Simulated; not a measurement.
# Pt3Se4Cs2, r2SCAN: a self-consistent calculation at fixed positions

Program: an electronic-structure code (development build), plane waves with its own PAW datasets. The cell is a known structure type with other elements put in, at an estimated volume. It was generated, and needn't be a real material.

## Input

Lengths are in Å, energies in eV and positions fractional. Keys for the starting density, mixing and convergence are left out.

```yaml
crystal:
  lattice:
    - [-5.614991, 0.0, 3.303848]
    - [5.614991, 0.0, 3.303848]
    - [0.0, 7.031665, 3.303848]
  atoms:
    - { symbol: Pt, position: [0.0, 0.0, 0.0] }
    - { symbol: Se, position: [0.719, 0.049, 0.232] }
    - { symbol: Se, position: [0.281, 0.951, 0.768] }
    - { symbol: Se, position: [0.951, 0.281, 0.768] }
    - { symbol: Se, position: [0.049, 0.719, 0.232] }
    - { symbol: Pt, position: [0.0, 0.5, 0.0] }
    - { symbol: Pt, position: [0.5, 0.0, 0.0] }
    - { symbol: Cs, position: [0.658, 0.658, 0.684] }
    - { symbol: Cs, position: [0.342, 0.342, 0.316] }
kpoints:
  mp_grid: { grid: [4, 4, 3], shift: [0.5, 0.5, 0.5] }
magnetization:
  spin_polarized: false
scf:
  occupations: { method: fermi_dirac }
  lower_state_search: "off"
hamiltonian:
  pseudopotentials: { kind: paw }
  xc: r2scan
basis:
  ecutwfc: 500
```

## Result

- Free energy: -70902.1255 eV per cell, -7878.0139 eV per atom (its zero depends on the PAW datasets)
- Energy extrapolated to zero smearing: -70902.1251 eV per cell
- Valence electrons: 136
- k-points at the start of the run: 16
- Spin: not polarised

Electrons near each atom are the smooth valence density's integral over a sphere (radii in Å: Pt 1.40, Se 1.40, Cs 1.40). The spheres may overlap, only waves up to 11 Å⁻¹ are summed, and the values aren't ionic charges.

| Atom | Electrons |
|---|---|
| Pt 1 | 17.14 |
| Se 2 | 15.18 |
| Se 3 | 15.18 |
| Se 4 | 15.18 |
| Se 5 | 15.18 |
| Pt 6 | 17.03 |
| Pt 7 | 17.03 |
| Cs 8 | 6.70 |
| Cs 9 | 6.70 |

Long-wave Fourier components of the smooth valence density, as its integral over the cell times exp(-iG·r), in electrons:

| h k l | d, Å | Re | Im |
|---|---|---|---|
| 0 0 1 | 7.032 | 50.0 | 0.00 |
| 1 -1 0 | 5.615 | -30.2 | 0.00 |
| 0 1 0 | 5.279 | 29.7 | 0.00 |
| 0 1 1 | 5.279 | 29.7 | 0.00 |
| 1 0 0 | 5.279 | 29.7 | 0.00 |
| 1 0 1 | 5.279 | 29.7 | 0.00 |
| 1 -1 1 | 4.388 | -20.9 | 0.00 |
| 1 -1 -1 | 4.388 | -20.9 | 0.00 |
| 0 1 2 | 3.619 | 6.34 | 0.00 |
| 0 1 -1 | 3.619 | 6.34 | 0.00 |
| 1 0 2 | 3.619 | 6.34 | 0.00 |
| 1 0 -1 | 3.619 | 6.34 | 0.00 |
| 0 0 2 | 3.516 | -14.7 | 0.00 |
| 1 1 1 | 3.304 | 41.3 | 0.00 |

This state isn't known to be the ground state.
